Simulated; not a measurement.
# Ho2Tl5W, a composed functional: a self-consistent calculation at fixed positions

Program: an electronic-structure code (development build), plane waves with its own PAW datasets. The cell is a crystal's, with a point defect. It was generated, and needn't be a real material.

## Input

Lengths are in Å, energies in eV and positions fractional. Keys for the starting density, mixing and convergence are left out.

```yaml
crystal:
  lattice:
    - [9.029729, 0.178387, 0.110285]
    - [0.089193, 4.464556, -0.026738]
    - [0.055143, -0.026738, 4.512143]
  atoms:
    - { symbol: Ho, position: [0.998614, 0.002829, 0.999048] }
    - { symbol: Ho, position: [0.499733, 0.997673, 0.00462] }
    - { symbol: Tl, position: [0.999926, 0.501984, 0.503874] }
    - { symbol: Tl, position: [0.503803, 0.484157, 0.49238] }
    - { symbol: W, position: [0.245188, 0.992876, 0.497384] }
    - { symbol: Tl, position: [0.752082, 0.992287, 0.492939] }
    - { symbol: Tl, position: [0.251837, 0.499815, 0.005285] }
    - { symbol: Tl, position: [0.754948, 0.495775, 0.99845] }
kpoints:
  mp_grid: { grid: [2, 4, 4], shift: [0.0, 0.5, 0.0] }
magnetization:
  spin_polarized: false
scf:
  occupations: { method: fermi_dirac }
  lower_state_search: standard
hamiltonian:
  pseudopotentials: { kind: paw }
  xc: { exchange: r2scan, correlation: pbe }
basis:
  ecutwfc: 500
```

## Result

- Free energy: -90329.5532 eV per cell, -11291.1941 eV per atom (its zero depends on the PAW datasets)
- Energy extrapolated to zero smearing: -90329.1563 eV per cell
- Valence electrons: 121
- k-points at the start of the run: 16
- Spin: not polarised

Electrons near each atom are the smooth valence density's integral over a sphere (radii in Å: Ho 1.40, Tl 1.40, W 1.40). The spheres may overlap, only waves up to 11 Å⁻¹ are summed, and the values aren't ionic charges.

| Atom | Electrons |
|---|---|
| Ho 1 | 19.00 |
| Ho 2 | 18.98 |
| Tl 3 | 11.46 |
| Tl 4 | 11.45 |
| W 5 | 12.10 |
| Tl 6 | 11.46 |
| Tl 7 | 11.43 |
| Tl 8 | 11.47 |

Long-wave Fourier components of the smooth valence density, as its integral over the cell times exp(-iG·r), in electrons:

| h k l | d, Å | Re | Im |
|---|---|---|---|
| 1 0 0 | 9.022 | 0.79 | -0.56 |
| 2 0 0 | 4.511 | 13.7 | 0.34 |
| 0 0 1 | 4.511 | 13.7 | -1.44 |
| 0 1 0 | 4.462 | 15.2 | -0.23 |
| 1 0 1 | 4.075 | -0.38 | 1.77 |
| 1 1 0 | 4.064 | 0.45 | -0.31 |
| 1 0 -1 | 3.995 | -0.09 | -0.67 |
| 1 -1 0 | 3.937 | -0.05 | -1.25 |
| 2 1 0 | 3.237 | 13.0 | -1.49 |
| 2 0 1 | 3.230 | 13.7 | 1.71 |
| 0 1 -1 | 3.192 | 12.9 | 0.13 |
| 0 1 1 | 3.152 | 12.9 | -0.76 |
| 2 0 -1 | 3.151 | 13.5 | 1.41 |
| 2 -1 0 | 3.111 | 12.9 | 0.90 |

This state isn't known to be the ground state.
